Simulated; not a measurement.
# Ba2S6Ta2, r2SCAN: a self-consistent calculation at fixed positions

Program: an electronic-structure code (development build), plane waves with its own PAW datasets. The cell matches entry 4343774 of the Crystallography Open Database, at 1.001 times its volume per atom.

## Input

Lengths are in Å, energies in eV and positions fractional. Keys for the starting density, mixing and convergence are left out.

```yaml
crystal:
  lattice:
    - [6.849162, 0.0, 0.0]
    - [-3.424581, 5.931548, 0.0]
    - [0.0, 0.0, 5.746653]
  atoms:
    - { symbol: Ba, position: [0.3333, 0.6667, 0.75] }
    - { symbol: Ba, position: [0.6666, 0.3333, 0.25] }
    - { symbol: S, position: [0.1686, 0.3372, 0.25] }
    - { symbol: S, position: [0.8314, 0.1686, 0.75] }
    - { symbol: S, position: [0.6628, 0.8314, 0.25] }
    - { symbol: S, position: [0.8314, 0.6628, 0.75] }
    - { symbol: S, position: [0.1686, 0.8314, 0.25] }
    - { symbol: S, position: [0.3372, 0.1686, 0.75] }
    - { symbol: Ta, position: [0.0, 0.0, 0.0] }
    - { symbol: Ta, position: [0.0, 0.0, 0.5] }
kpoints:
  mp_grid: { grid: [3, 3, 3], shift: [0.0, 0.0, 0.0] }
magnetization:
  spin_polarized: false
scf:
  occupations: { method: tetrahedron }
  lower_state_search: "off"
hamiltonian:
  pseudopotentials: { kind: paw }
  xc: r2scan
basis:
  ecutwfc: 500
```

## Result

- Free energy: -37269.9857 eV per cell, -3726.9986 eV per atom (its zero depends on the PAW datasets)
- Valence electrons: 82
- k-points at the start of the run: 8
- Spin: not polarised

Electrons near each atom are the smooth valence density's integral over a sphere (radii in Å: Ba 1.40, S 1.32, Ta 1.40). The spheres may overlap, only waves up to 11 Å⁻¹ are summed, and the values aren't ionic charges.

| Atom | Electrons |
|---|---|
| Ba 1 | 7.28 |
| Ba 2 | 7.28 |
| S 3 | 5.50 |
| S 4 | 5.50 |
| S 5 | 5.50 |
| S 6 | 5.50 |
| S 7 | 5.50 |
| S 8 | 5.50 |
| Ta 9 | 11.35 |
| Ta 10 | 11.35 |

Long-wave Fourier components of the smooth valence density, as its integral over the cell times exp(-iG·r), in electrons:

| h k l | d, Å | Re | Im |
|---|---|---|---|
| 1 0 0 | 5.931 | 18.6 | 0.00 |
| 1 -1 0 | 5.931 | 18.6 | 0.00 |
| 0 1 0 | 5.931 | 18.6 | 0.00 |
| 1 0 1 | 4.127 | 2.08 | 0.00 |
| 1 0 -1 | 4.127 | -2.08 | 0.00 |
| 1 -1 1 | 4.127 | -2.08 | 0.00 |
| 1 -1 -1 | 4.127 | 2.08 | 0.00 |
| 0 1 1 | 4.127 | -2.08 | 0.00 |
| 0 1 -1 | 4.127 | 2.08 | 0.00 |
| 2 -1 0 | 3.425 | 16.8 | 0.01 |
| 1 1 0 | 3.425 | 16.8 | 0.00 |
| 1 -2 0 | 3.425 | 16.8 | 0.00 |
| 2 0 0 | 2.966 | 1.76 | 0.00 |
| 2 -2 0 | 2.966 | 1.76 | 0.00 |

This state isn't known to be the ground state.
